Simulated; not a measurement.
# Cu4O8Cs4, PBE +U: a self-consistent calculation at fixed positions

Program: an electronic-structure code (development build), plane waves with its own PAW datasets. The cell matches entry 1527507 of the Crystallography Open Database, at 0.978 times its volume per atom.

## Input

Lengths are in Å, energies in eV and positions fractional. Keys for the starting density, mixing and convergence are left out.

```yaml
crystal:
  lattice:
    - [2.59063962, 6.04978868, -5.3897215]
    - [2.59063962, -6.04978868, 0.0]
    - [2.59063962, 6.04978868, 5.3897215]
  atoms:
    - { symbol: Cu, position: [0.375, 0.0, 0.625] }
    - { symbol: Cu, position: [0.875, 0.0, 0.125] }
    - { symbol: Cu, position: [0.125, 0.0, 0.875] }
    - { symbol: Cu, position: [0.625, 0.0, 0.375] }
    - { symbol: O, position: [0.0515, 0.897, 0.0515] }
    - { symbol: O, position: [0.5515, 0.897, 0.5515] }
    - { symbol: O, position: [0.1985, 0.103, 0.6985] }
    - { symbol: O, position: [0.6985, 0.103, 0.1985] }
    - { symbol: O, position: [0.4485, 0.103, 0.4485] }
    - { symbol: O, position: [0.9485, 0.103, 0.9485] }
    - { symbol: O, position: [0.3015, 0.897, 0.8015] }
    - { symbol: O, position: [0.8015, 0.897, 0.3015] }
    - { symbol: Cs, position: [0.0345, 0.681, 0.2845] }
    - { symbol: Cs, position: [0.5345, 0.681, 0.7845] }
    - { symbol: Cs, position: [0.4655, 0.319, 0.2155] }
    - { symbol: Cs, position: [0.9655, 0.319, 0.7155] }
kpoints:
  mp_grid: { grid: [3, 4, 3], shift: [0.5, 0.5, 0.5] }
magnetization:
  spin_polarized: true
scf:
  occupations: { method: gaussian, width: 0.0932 }
hamiltonian:
  pseudopotentials: { kind: paw }
  xc: pbe
  hubbard:
    projectors: all-electron-ortho-atomic
    sites: [{ species: Cu, l: d, u_eff: 1.14 }]
basis:
  ecutwfc: 420
```

## Result

- Free energy: -53717.9824 eV per cell, -3357.3739 eV per atom (its zero depends on the PAW datasets)
- Energy extrapolated to zero smearing: -53717.9824 eV per cell
- Valence electrons: 160
- k-points at the start of the run: 12
- Spin: collinear, with every site's spin moment under 0.01 μB

Electrons near each atom are the smooth valence density's integral over a sphere (radii in Å: Cu 1.40, O 0.95, Cs 1.40). The spheres may overlap, only waves up to 11 Å⁻¹ are summed, and the values aren't ionic charges.

| Atom | Electrons |
|---|---|
| Cu 1 | 19.88 |
| Cu 2 | 19.88 |
| Cu 3 | 19.88 |
| Cu 4 | 19.88 |
| O 5 | 5.61 |
| O 6 | 5.61 |
| O 7 | 5.61 |
| O 8 | 5.61 |
| O 9 | 5.61 |
| O 10 | 5.61 |
| O 11 | 5.61 |
| O 12 | 5.61 |
| Cs 13 | 6.70 |
| Cs 14 | 6.70 |
| Cs 15 | 6.70 |
| Cs 16 | 6.70 |

Long-wave Fourier components of the smooth valence density, as its integral over the cell times exp(-iG·r), in electrons:

| h k l | d, Å | Re | Im |
|---|---|---|---|
| 1 -1 1 | 6.050 | 65.1 | 0.00 |
| 0 1 0 | 4.763 | 92.4 | 0.00 |
| 1 0 1 | 4.763 | 92.4 | 0.00 |
| 2 -1 0 | 4.024 | -14.6 | 0.00 |
| 0 1 -2 | 4.024 | 14.6 | 0.00 |
| 1 1 -1 | 3.569 | -14.8 | 0.00 |
| 1 -1 -1 | 3.569 | 14.8 | 0.00 |
| 2 0 0 | 3.569 | 14.8 | 0.00 |
| 0 0 2 | 3.569 | -14.8 | 0.00 |
| 1 -2 1 | 3.183 | 58.3 | 0.00 |
| 2 -1 2 | 3.183 | 58.3 | 0.00 |
| 2 -2 2 | 3.025 | 24.6 | 0.00 |
| 0 2 -2 | 2.740 | 2.60 | 0.00 |
| 1 -1 3 | 2.740 | 2.60 | 0.00 |

This state isn't known to be the ground state.
